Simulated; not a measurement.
# Pd3F9, PBE: a self-consistent calculation at fixed positions

Program: an electronic-structure code (development build), plane waves with its own PAW datasets. The cell is a slab in vacuum. It was generated, and needn't be a real material.

## Input

Lengths are in Å, energies in eV and positions fractional. Keys for the starting density, mixing and convergence are left out.

```yaml
crystal:
  lattice:
    - [5.491377, 0.0, 0.0]
    - [0.100656, 3.754897, 0.0]
    - [0.0, 0.0, 24.10036933]
  atoms:
    - { symbol: Pd, position: [0.389772, 0.98014, 0.41652088] }
    - { symbol: Pd, position: [0.88019, 0.020322, 0.52456249] }
    - { symbol: Pd, position: [0.293237, 0.043766, 0.6374967] }
    - { symbol: F, position: [0.13884, 0.016162, 0.35269169] }
    - { symbol: F, position: [0.640573, 0.010397, 0.4747314] }
    - { symbol: F, position: [0.076461, 0.971573, 0.58190082] }
    - { symbol: F, position: [0.638044, 0.025734, 0.36907913] }
    - { symbol: F, position: [0.151263, 0.990661, 0.48037196] }
    - { symbol: F, position: [0.565066, 0.980417, 0.60032872] }
    - { symbol: F, position: [0.331184, 0.504574, 0.41824273] }
    - { symbol: F, position: [0.828587, 0.518298, 0.54320538] }
    - { symbol: F, position: [0.334161, 0.452572, 0.64730831] }
kpoints:
  mp_grid: { grid: [4, 5, 1], shift: [0.5, 0.5, 0.0] }
magnetization:
  spin_polarized: false
scf:
  occupations: { method: fermi_dirac }
  lower_state_search: "off"
hamiltonian:
  pseudopotentials: { kind: paw }
  xc: pbe
efield:
  axis: 3
  dipole_correction: true
  amplitude: 0.249
basis:
  ecutwfc: 420
```

## Result

- Free energy: -28174.8812 eV per cell, -2347.9068 eV per atom (its zero depends on the PAW datasets)
- Energy extrapolated to zero smearing: -28174.7869 eV per cell
- Valence electrons: 117
- k-points at the start of the run: 10
- Spin: not polarised

Electrons near each atom are the smooth valence density's integral over a sphere (radii in Å: Pd 1.40, F 0.96). The spheres may overlap, only waves up to 11 Å⁻¹ are summed, and the values aren't ionic charges.

| Atom | Electrons |
|---|---|
| Pd 1 | 18.06 |
| Pd 2 | 18.60 |
| Pd 3 | 19.20 |
| F 4 | 6.52 |
| F 5 | 6.84 |
| F 6 | 6.94 |
| F 7 | 6.67 |
| F 8 | 6.79 |
| F 9 | 6.78 |
| F 10 | 6.77 |
| F 11 | 6.74 |
| F 12 | 7.06 |

Long-wave Fourier components of the smooth valence density, as the integral over the cell of the density times exp(-iG·r), in electrons:

| h k l | d, Å | Re | Im |
|---|---|---|---|
| 0 0 1 | 24.100 | -96.0 | 6.14 |
| 0 0 2 | 12.050 | 46.4 | -6.76 |
| 0 0 3 | 8.034 | 2.17 | 1.27 |
| 0 0 4 | 6.025 | -25.1 | 5.48 |
| 1 0 0 | 5.489 | -8.66 | -20.3 |
| 1 0 1 | 5.352 | 8.61 | 14.1 |
| 1 0 -1 | 5.352 | -0.56 | 7.50 |
| 1 0 2 | 4.995 | 6.23 | 0.63 |
| 1 0 -2 | 4.995 | 8.22 | 20.6 |
| 0 0 5 | 4.820 | 18.5 | -7.35 |
| 1 0 3 | 4.532 | -30.5 | -9.38 |
| 1 0 -3 | 4.532 | -7.15 | -48.1 |
| 1 0 4 | 4.058 | 50.8 | 5.57 |
| 1 0 -4 | 4.058 | -1.18 | 58.5 |

This state isn't known to be the ground state.
